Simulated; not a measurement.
# Ti2Ge2Tm2, r2SCAN +U: a self-consistent calculation at fixed positions

Program: an electronic-structure code (development build), plane waves with its own PAW datasets. The cell is a known structure type with other elements put in, at an estimated volume. It was generated, and needn't be a real material.

## Input

Lengths are in Å, energies in eV and positions fractional. Keys for the starting density, mixing and convergence are left out.

```yaml
crystal:
  lattice:
    - [0.0, 3.96221808, 0.0]
    - [3.96221808, 0.0, 0.0]
    - [1.98110904, 1.98110904, -7.52908961]
  atoms:
    - { symbol: Ti, position: [0.5, 0.0, 0.0], spin: 1.0 }
    - { symbol: Ti, position: [0.0, 0.5, 0.0], spin: -1.0 }
    - { symbol: Ge, position: [0.134, 0.134, 0.732] }
    - { symbol: Ge, position: [0.866, 0.866, 0.268] }
    - { symbol: Tm, position: [0.323, 0.323, 0.354], spin: 2.0 }
    - { symbol: Tm, position: [0.677, 0.677, 0.646], spin: -2.0 }
kpoints:
  mp_grid: { grid: [5, 5, 3], shift: [0.5, 0.5, 0.0] }
magnetization:
  spin_polarized: true
scf:
  occupations: { method: methfessel_paxton, width: 0.0119 }
hamiltonian:
  pseudopotentials: { kind: paw }
  xc: r2scan
  hubbard:
    projectors: all-electron-ortho-atomic
    sites:
      - { species: Ti, l: d, u_eff: 5.21 }
      - { species: Tm, l: f, u_eff: 2.4 }
basis:
  ecutwfc: 500
```

## Result

- Free energy: -39456.9087 eV per cell, -6576.1515 eV per atom (its zero depends on the PAW datasets)
- Energy extrapolated to zero smearing: -39456.9087 eV per cell
- Valence electrons: 98
- k-points at the start of the run: 38
- Spin: collinear
- Total spin moment of the cell: about 0.0 μB

Electrons near each atom are the smooth valence density's integral over a sphere (radii in Å: Ti 1.40, Ge 1.40, Tm 1.40). The spheres may overlap, only waves up to 11 Å⁻¹ are summed, and the values aren't ionic charges. The spin moments are the program's own, from other spheres that don't overlap.

| Atom | Electrons | Spin moment, μB |
|---|---|---|
| Ti 1 | 10.80 | 1.55 |
| Ti 2 | 10.80 | -1.54 |
| Ge 3 | 13.30 | 0.01 |
| Ge 4 | 13.30 | 0.00 |
| Tm 5 | 20.76 | 1.94 |
| Tm 6 | 20.76 | -1.95 |

Long-wave Fourier components of the smooth valence density, as the integral over the cell of the density times exp(-iG·r), in electrons:

| h k l | d, Å | Re | Im |
|---|---|---|---|
| 0 0 1 | 7.529 | -7.01 | 0.00 |
| 0 1 0 | 3.832 | -1.06 | 0.00 |
| 0 1 1 | 3.832 | -1.05 | 0.00 |
| 1 0 0 | 3.832 | -1.05 | 0.00 |
| 1 0 1 | 3.832 | -1.05 | 0.00 |
| 0 0 2 | 3.764 | -13.6 | 0.00 |
| 0 1 2 | 3.110 | 14.7 | 0.00 |
| 0 1 -1 | 3.110 | 14.7 | 0.00 |
| 1 0 2 | 3.110 | 14.7 | 0.00 |
| 1 0 -1 | 3.110 | 14.7 | 0.00 |
| 1 1 1 | 2.802 | 34.9 | 0.00 |
| 1 -1 0 | 2.802 | 34.9 | 0.00 |
| 1 1 0 | 2.626 | -32.4 | 0.00 |
| 1 1 2 | 2.626 | -32.4 | 0.00 |

This state isn't known to be the ground state. An open f shell has many self-consistent states, and a run often ends in a higher one.
